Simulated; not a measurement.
# Sc2Sb, revPBE: a self-consistent calculation at fixed positions

Program: an electronic-structure code (development build), plane waves with its own PAW datasets. The cell is a crystal's, with a point defect. It was generated, and needn't be a real material.

## Input

Lengths are in Å, energies in eV and positions fractional. Keys for the starting density, mixing and convergence are left out.

```yaml
crystal:
  lattice:
    - [-2.910016, -0.003925, 2.907153]
    - [2.906538, 0.001436, 2.903674]
    - [0.005361, 5.813994, -0.002488]
  atoms:
    - { symbol: Sc, position: [0.976731, 0.025518, 0.007225] }
    - { symbol: Sc, position: [0.500476, 0.466364, 0.51218] }
    - { symbol: Sb, position: [0.524279, 0.449756, 0.013958] }
kpoints:
  mp_grid: { grid: [5, 5, 3], shift: [0.0, 0.0, 0.0] }
magnetization:
  spin_polarized: false
scf:
  occupations: { method: tetrahedron }
  lower_state_search: "off"
hamiltonian:
  pseudopotentials: { kind: paw }
  xc: revpbe
basis:
  ecutwfc: 420
```

## Result

- Free energy: -10768.6592 eV per cell, -3589.5531 eV per atom (its zero depends on the PAW datasets)
- Valence electrons: 37
- k-points at the start of the run: 38
- Spin: not polarised

Electrons near each atom are the smooth valence density's integral over a sphere (radii in Å: Sc 1.40, Sb 1.40). The spheres may overlap, only waves up to 11 Å⁻¹ are summed, and the values aren't ionic charges.

| Atom | Electrons |
|---|---|
| Sc 1 | 9.47 |
| Sc 2 | 9.24 |
| Sb 3 | 13.38 |

Long-wave Fourier components of the smooth valence density, as the integral over the cell of the density times exp(-iG·r), in electrons:

| h k l | d, Å | Re | Im |
|---|---|---|---|
| 0 0 1 | 5.814 | 12.8 | -0.83 |
| 1 0 0 | 4.113 | -10.9 | 2.89 |
| 0 1 0 | 4.108 | -10.4 | -6.39 |
| 1 0 -1 | 3.361 | 3.69 | 2.45 |
| 0 1 1 | 3.356 | 3.86 | -2.73 |
| 1 0 1 | 3.355 | 4.03 | 2.49 |
| 0 1 -1 | 3.354 | 4.27 | -2.73 |
| 1 -1 0 | 2.908 | 19.5 | -3.38 |
| 0 0 2 | 2.907 | 20.6 | -2.99 |
| 1 1 0 | 2.905 | 20.6 | 2.59 |
| 1 -1 -1 | 2.603 | 6.82 | -0.23 |
| 1 1 -1 | 2.600 | 7.70 | 0.54 |
| 1 -1 1 | 2.599 | 6.53 | -1.08 |
| 1 1 1 | 2.598 | 7.74 | -0.47 |

This state isn't known to be the ground state.
